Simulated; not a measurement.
# Cr2O4H2, r2SCAN: a self-consistent calculation at fixed positions

Program: an electronic-structure code (development build), plane waves with its own PAW datasets. The cell matches entry 9015340 of the Crystallography Open Database, at 1.031 times its volume per atom.

## Input

Lengths are in Å, energies in eV and positions fractional. Keys for the starting density, mixing and convergence are left out.

```yaml
crystal:
  lattice:
    - [4.91215895, 0.0, 0.0]
    - [0.0, 4.34126431, 0.0]
    - [0.0, 0.0, 2.98701857]
  atoms:
    - { symbol: Cr, position: [0.0, 0.256, 0.0] }
    - { symbol: Cr, position: [0.5, 0.744, 0.5] }
    - { symbol: O, position: [0.364, 0.469, 0.0] }
    - { symbol: O, position: [0.864, 0.531, 0.5] }
    - { symbol: O, position: [0.667, 0.003, 0.0] }
    - { symbol: O, position: [0.167, 0.997, 0.5] }
    - { symbol: H, position: [0.5275, 0.211, 0.0] }
    - { symbol: H, position: [0.0275, 0.789, 0.5] }
kpoints:
  mp_grid: { grid: [4, 4, 6], shift: [0.0, 0.5, 0.5] }
magnetization:
  spin_polarized: false
scf:
  occupations: { method: gaussian, width: 0.0971 }
  lower_state_search: "off"
hamiltonian:
  pseudopotentials: { kind: paw }
  xc: r2scan
basis:
  ecutwfc: 500
```

## Result

- Free energy: -9071.6271 eV per cell, -1133.9534 eV per atom (its zero depends on the PAW datasets)
- Energy extrapolated to zero smearing: -9071.6076 eV per cell
- Valence electrons: 54
- k-points at the start of the run: 18
- Spin: not polarised

Electrons near each atom are the smooth valence density's integral over a sphere (radii in Å: Cr 1.40, O 0.95, H 0.66). The spheres may overlap, only waves up to 11 Å⁻¹ are summed, and the values aren't ionic charges.

| Atom | Electrons |
|---|---|
| Cr 1 | 13.86 |
| Cr 2 | 13.86 |
| O 3 | 5.74 |
| O 4 | 5.74 |
| O 5 | 5.84 |
| O 6 | 5.84 |
| H 7 | 0.81 |
| H 8 | 0.81 |

Long-wave Fourier components of the smooth valence density, as the integral over the cell of the density times exp(-iG·r), in electrons:

| h k l | d, Å | Re | Im |
|---|---|---|---|
| 0 1 0 | 4.341 | -0.36 | 0.00 |
| 1 1 0 | 3.253 | -1.03 | -17.1 |
| 1 -1 0 | 3.253 | 1.03 | 17.1 |
| 1 0 1 | 2.552 | 6.55 | 1.04 |
| 1 0 -1 | 2.552 | 6.55 | 1.04 |
| 0 1 1 | 2.461 | 0.00 | -18.5 |
| 0 1 -1 | 2.461 | 0.00 | -18.5 |
| 2 0 0 | 2.456 | 11.9 | 0.68 |
| 1 1 1 | 2.200 | 0.26 | 11.0 |
| 1 1 -1 | 2.200 | 0.26 | 11.0 |
| 1 -1 1 | 2.200 | 0.26 | 11.0 |
| 1 -1 -1 | 2.200 | 0.26 | 11.0 |
| 0 2 0 | 2.171 | -1.97 | 0.00 |
| 2 1 0 | 2.138 | -2.83 | -12.2 |

This state isn't known to be the ground state. Spin polarisation was switched off, and a magnetic state may lie much lower.
